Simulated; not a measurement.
# I6PdRb2, PBE: a self-consistent calculation at fixed positions

Program: an electronic-structure code (development build), plane waves with its own PAW datasets. The cell is disordered. It was generated, and needn't be a real material.

## Input

Lengths are in Å, energies in eV and positions fractional. Keys for the starting density, mixing and convergence are left out.

```yaml
crystal:
  lattice:
    - [8.008149, 0.974301, -0.702194]
    - [1.193301, 7.533602, -0.494804]
    - [-0.171484, -0.875247, 6.026937]
  atoms:
    - { symbol: I, position: [0.143675, 0.494719, 0.602494] }
    - { symbol: I, position: [0.695068, 0.140171, 0.188124] }
    - { symbol: I, position: [0.324791, 0.115994, 0.019884] }
    - { symbol: I, position: [0.804698, 0.935415, 0.716237] }
    - { symbol: I, position: [0.839741, 0.716308, 0.149938] }
    - { symbol: I, position: [0.916545, 0.299086, 0.933456] }
    - { symbol: Pd, position: [0.239438, 0.542273, 0.123096] }
    - { symbol: Rb, position: [0.147847, 0.00188, 0.456521] }
    - { symbol: Rb, position: [0.587143, 0.572721, 0.57146] }
kpoints:
  mp_grid: { grid: [3, 3, 3], shift: [0.0, 0.0, 0.5] }
magnetization:
  spin_polarized: false
scf:
  occupations: { method: fermi_dirac }
  lower_state_search: "off"
hamiltonian:
  pseudopotentials: { kind: paw }
  xc: pbe
basis:
  ecutwfc: 420
```

## Result

- Free energy: -58586.3412 eV per cell, -6509.5935 eV per atom (its zero depends on the PAW datasets)
- Energy extrapolated to zero smearing: -58586.2088 eV per cell
- Valence electrons: 138
- k-points at the start of the run: 14
- Spin: not polarised

Electrons near each atom are the smooth valence density's integral over a sphere (radii in Å: I 1.40, Pd 1.40, Rb 1.40). The spheres may overlap, only waves up to 11 Å⁻¹ are summed, and the values aren't ionic charges.

| Atom | Electrons |
|---|---|
| I 1 | 15.04 |
| I 2 | 15.06 |
| I 3 | 15.06 |
| I 4 | 15.07 |
| I 5 | 15.01 |
| I 6 | 15.02 |
| Pd 7 | 16.94 |
| Rb 8 | 7.46 |
| Rb 9 | 7.45 |

Long-wave Fourier components of the smooth valence density, as its integral over the cell times exp(-iG·r), in electrons:

| h k l | d, Å | Re | Im |
|---|---|---|---|
| 1 0 0 | 7.754 | 23.5 | 5.09 |
| 0 1 0 | 7.218 | -3.17 | -8.56 |
| 1 1 0 | 6.135 | -16.3 | 28.2 |
| 0 0 1 | 5.939 | 25.4 | -8.05 |
| 0 1 -1 | 5.061 | 3.23 | -19.0 |
| 1 0 -1 | 4.901 | 3.87 | -6.71 |
| 1 1 -1 | 4.819 | -23.0 | 0.23 |
| 1 -1 0 | 4.710 | -3.22 | 20.4 |
| 1 0 1 | 4.549 | -1.32 | 11.8 |
| 0 1 1 | 4.224 | 6.07 | -14.5 |
| 2 0 0 | 3.877 | -40.8 | 7.60 |
| 1 1 1 | 3.870 | -0.51 | -2.06 |
| 2 1 0 | 3.857 | -9.37 | 11.8 |
| 1 -1 1 | 3.827 | -25.7 | 4.24 |

This state isn't known to be the ground state.
